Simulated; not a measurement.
# S6PdTa2, r2SCAN: a self-consistent calculation at fixed positions

Program: an electronic-structure code (development build), plane waves with its own PAW datasets. The cell is a slab in vacuum. It was generated, and needn't be a real material.

## Input

Lengths are in Å, energies in eV and positions fractional. Keys for the starting density, mixing and convergence are left out.

```yaml
crystal:
  lattice:
    - [8.879434, 0.0, 0.0]
    - [-1.302056, -5.784403, 0.0]
    - [0.0, 0.0, 15.641933]
  atoms:
    - { symbol: S, position: [0.809837, 0.665574, 0.166593] }
    - { symbol: S, position: [0.280297, 0.093685, 0.165268] }
    - { symbol: Pd, position: [0.036119, 0.870665, 0.162851] }
    - { symbol: S, position: [0.159419, 0.594694, 0.131144] }
    - { symbol: S, position: [0.858559, 0.286661, 0.013936] }
    - { symbol: Ta, position: [0.324721, 0.903379, 0.029606] }
    - { symbol: Ta, position: [0.737854, 0.992705, 0.111886] }
    - { symbol: S, position: [0.566744, 0.190861, 0.039914] }
    - { symbol: S, position: [0.482957, 0.726207, 0.115351] }
kpoints:
  mp_grid: { grid: [2, 3, 1], shift: [0.0, 0.5, 0.0] }
magnetization:
  spin_polarized: false
scf:
  occupations: { method: fermi_dirac }
  lower_state_search: "off"
hamiltonian:
  pseudopotentials: { kind: paw }
  xc: r2scan
basis:
  ecutwfc: 500
```

## Result

- Free energy: -32306.3440 eV per cell, -3589.5938 eV per atom (its zero depends on the PAW datasets)
- Energy extrapolated to zero smearing: -32306.2623 eV per cell
- Valence electrons: 80
- k-points at the start of the run: 4
- Spin: not polarised

Electrons near each atom are the smooth valence density's integral over a sphere (radii in Å: S 1.32, Pd 1.40, Ta 1.40). The spheres may overlap, only waves up to 11 Å⁻¹ are summed, and the values aren't ionic charges.

| Atom | Electrons |
|---|---|
| S 1 | 5.58 |
| S 2 | 5.28 |
| Pd 3 | 17.70 |
| S 4 | 5.26 |
| S 5 | 5.17 |
| Ta 6 | 11.07 |
| Ta 7 | 11.14 |
| S 8 | 5.39 |
| S 9 | 5.38 |

Long-wave Fourier components of the smooth valence density, as its integral over the cell times exp(-iG·r), in electrons:

| h k l | d, Å | Re | Im |
|---|---|---|---|
| 0 0 1 | 15.642 | 56.7 | -45.8 |
| 1 0 0 | 8.663 | 7.35 | -1.38 |
| 0 0 2 | 7.821 | 9.80 | -53.9 |
| 1 0 1 | 7.578 | -1.07 | -11.3 |
| 1 0 -1 | 7.578 | 0.90 | 10.4 |
| 1 0 2 | 5.805 | -13.5 | -7.39 |
| 1 0 -2 | 5.805 | -13.7 | 8.81 |
| 0 1 0 | 5.784 | 27.0 | 17.6 |
| 0 1 1 | 5.425 | 35.5 | -6.50 |
| 0 1 -1 | 5.425 | 3.53 | 24.4 |
| 1 -1 0 | 5.388 | -8.07 | -10.8 |
| 0 0 3 | 5.214 | -19.5 | -26.4 |
| 1 -1 1 | 5.094 | -21.0 | -8.96 |
| 1 -1 -1 | 5.094 | -3.30 | 0.46 |

This state isn't known to be the ground state.
